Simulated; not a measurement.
# Ba2Cd, a composed functional with spin-orbit coupling: a self-consistent calculation at fixed positions

Program: an electronic-structure code (development build), plane waves with its own PAW datasets. The cell is a known structure type with other elements put in, at an estimated volume. It was generated, and needn't be a real material.

## Input

Lengths are in Å, energies in eV and positions fractional. Keys for the starting density, mixing and convergence are left out.

```yaml
crystal:
  lattice:
    - [0.0, 4.218489, 0.0]
    - [4.218489, 0.0, 0.0]
    - [2.109245, 2.109245, -7.628435]
  atoms:
    - { symbol: Ba, position: [0.37, 0.37, 0.26] }
    - { symbol: Ba, position: [0.63, 0.63, 0.74] }
    - { symbol: Cd, position: [0.0, 0.0, 0.0] }
kpoints:
  mp_grid: { grid: [3, 3, 1], shift: [0, 0, 0] }
magnetization:
  noncollinear: true
  spin_orbit: true
scf:
  occupations: { method: fermi_dirac }
hamiltonian:
  pseudopotentials: { kind: paw_fr }
  xc:
    exchange: hjs_pbesol
    correlation: pbesol
    exx: { coeff: 0.187, omega: 0.259 }
basis:
  ecutwfc: 420
```

## Result

The hybrid ran on the mesh above. Its free energy and density were then corrected to a 5×5×3 mesh, by adding the change that a PBEsol run showed between the two meshes.

- Free energy: -19968.6276 eV per cell, -6656.2092 eV per atom (its zero depends on the PAW datasets)
- Valence electrons: 40
- k-points at the start of the run: 4
- Spin: spinor wavefunctions, with every site's spin moment under 0.01 μB

Electrons near each atom are the smooth valence density's integral over a sphere (radii in Å: Ba 1.40, Cd 1.40). The spheres may overlap, only waves up to 11 Å⁻¹ are summed, and the values aren't ionic charges.

| Atom | Electrons |
|---|---|
| Ba 1 | 7.34 |
| Ba 2 | 7.34 |
| Cd 3 | 18.73 |

Long-wave Fourier components of the smooth valence density, as its integral over the cell times exp(-iG·r), in electrons:

| h k l | d, Å | Re | Im |
|---|---|---|---|
| 0 0 1 | 7.628 | 17.7 | 0.00 |
| 0 1 0 | 4.066 | 8.79 | 0.00 |
| 0 1 1 | 4.066 | 8.79 | 0.00 |
| 1 0 0 | 4.066 | 8.79 | 0.00 |
| 1 0 1 | 4.066 | 8.79 | 0.00 |
| 0 0 2 | 3.814 | 5.84 | 0.00 |
| 0 1 2 | 3.247 | 20.1 | 0.00 |
| 0 1 -1 | 3.247 | 20.1 | 0.00 |
| 1 0 2 | 3.247 | 20.1 | 0.00 |
| 1 0 -1 | 3.247 | 20.1 | 0.00 |
| 1 -1 0 | 2.983 | 20.2 | 0.00 |
| 1 1 1 | 2.983 | 20.1 | 0.00 |
| 1 -1 1 | 2.778 | 12.2 | 0.00 |
| 1 1 0 | 2.778 | 12.2 | 0.00 |

This state isn't known to be the ground state.
